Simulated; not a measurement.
# Cd2In4S8, PBE: a self-consistent calculation at fixed positions

Program: an electronic-structure code (development build), plane waves with its own PAW datasets. The cell is strained, with displaced atoms. It was generated, and needn't be a real material.

## Input

Lengths are in Å, energies in eV and positions fractional. Keys for the starting density, mixing and convergence are left out.

```yaml
crystal:
  lattice:
    - [0.037709, 5.466521, 5.340597]
    - [5.477647, 0.003316, 5.37499]
    - [5.550989, 5.574255, -0.070025]
  atoms:
    - { symbol: Cd, position: [0.994684, 0.013722, 0.001045] }
    - { symbol: Cd, position: [0.265549, 0.246418, 0.242023] }
    - { symbol: In, position: [0.635971, 0.64612, 0.603114] }
    - { symbol: In, position: [0.137281, 0.599187, 0.63123] }
    - { symbol: In, position: [0.621319, 0.617494, 0.118566] }
    - { symbol: In, position: [0.625446, 0.139779, 0.618711] }
    - { symbol: S, position: [0.390972, 0.378991, 0.393178] }
    - { symbol: S, position: [0.424319, 0.861537, 0.85704] }
    - { symbol: S, position: [0.367202, 0.394582, 0.855099] }
    - { symbol: S, position: [0.877047, 0.400502, 0.867466] }
    - { symbol: S, position: [0.845479, 0.40206, 0.388413] }
    - { symbol: S, position: [0.858145, 0.865275, 0.864133] }
    - { symbol: S, position: [0.396397, 0.827698, 0.386378] }
    - { symbol: S, position: [0.875755, 0.865314, 0.39255] }
kpoints:
  mp_grid: { grid: [3, 3, 3], shift: [0.5, 0.5, 0.0] }
magnetization:
  spin_polarized: false
scf:
  occupations: { method: fermi_dirac }
  lower_state_search: "off"
hamiltonian:
  pseudopotentials: { kind: paw }
  xc: pbe
basis:
  ecutwfc: 420
```

## Result

- Free energy: -46124.6393 eV per cell, -3294.6171 eV per atom (its zero depends on the PAW datasets)
- Energy extrapolated to zero smearing: -46124.6393 eV per cell
- Valence electrons: 140
- k-points at the start of the run: 14
- Spin: not polarised

Electrons near each atom are the smooth valence density's integral over a sphere (radii in Å: Cd 1.40, In 1.40, S 1.32). The spheres may overlap, only waves up to 11 Å⁻¹ are summed, and the values aren't ionic charges.

| Atom | Electrons |
|---|---|
| Cd 1 | 18.71 |
| Cd 2 | 18.67 |
| In 3 | 11.46 |
| In 4 | 11.47 |
| In 5 | 11.44 |
| In 6 | 11.40 |
| S 7 | 5.41 |
| S 8 | 5.35 |
| S 9 | 5.36 |
| S 10 | 5.41 |
| S 11 | 5.34 |
| S 12 | 5.30 |
| S 13 | 5.35 |
| S 14 | 5.36 |

Long-wave Fourier components of the smooth valence density, as the integral over the cell of the density times exp(-iG·r), in electrons:

| h k l | d, Å | Re | Im |
|---|---|---|---|
| 0 0 1 | 6.410 | -0.19 | -0.46 |
| 1 1 1 | 6.301 | 0.89 | -2.96 |
| 0 1 0 | 6.298 | -2.12 | -1.75 |
| 1 0 0 | 6.245 | -2.28 | 1.13 |
| 1 0 1 | 5.517 | 2.52 | 1.12 |
| 0 1 1 | 5.495 | 1.58 | -3.02 |
| 1 1 0 | 5.392 | -2.37 | 0.69 |
| 1 1 2 | 3.933 | 31.5 | -3.44 |
| 0 1 -1 | 3.893 | 30.8 | -1.55 |
| 1 0 -1 | 3.861 | 30.9 | -3.23 |
| 1 -1 0 | 3.855 | 31.6 | 3.11 |
| 1 2 1 | 3.837 | 31.1 | 2.41 |
| 2 1 1 | 3.820 | 31.2 | 0.42 |
| 1 0 2 | 3.357 | 21.4 | 28.3 |

This state isn't known to be the ground state.
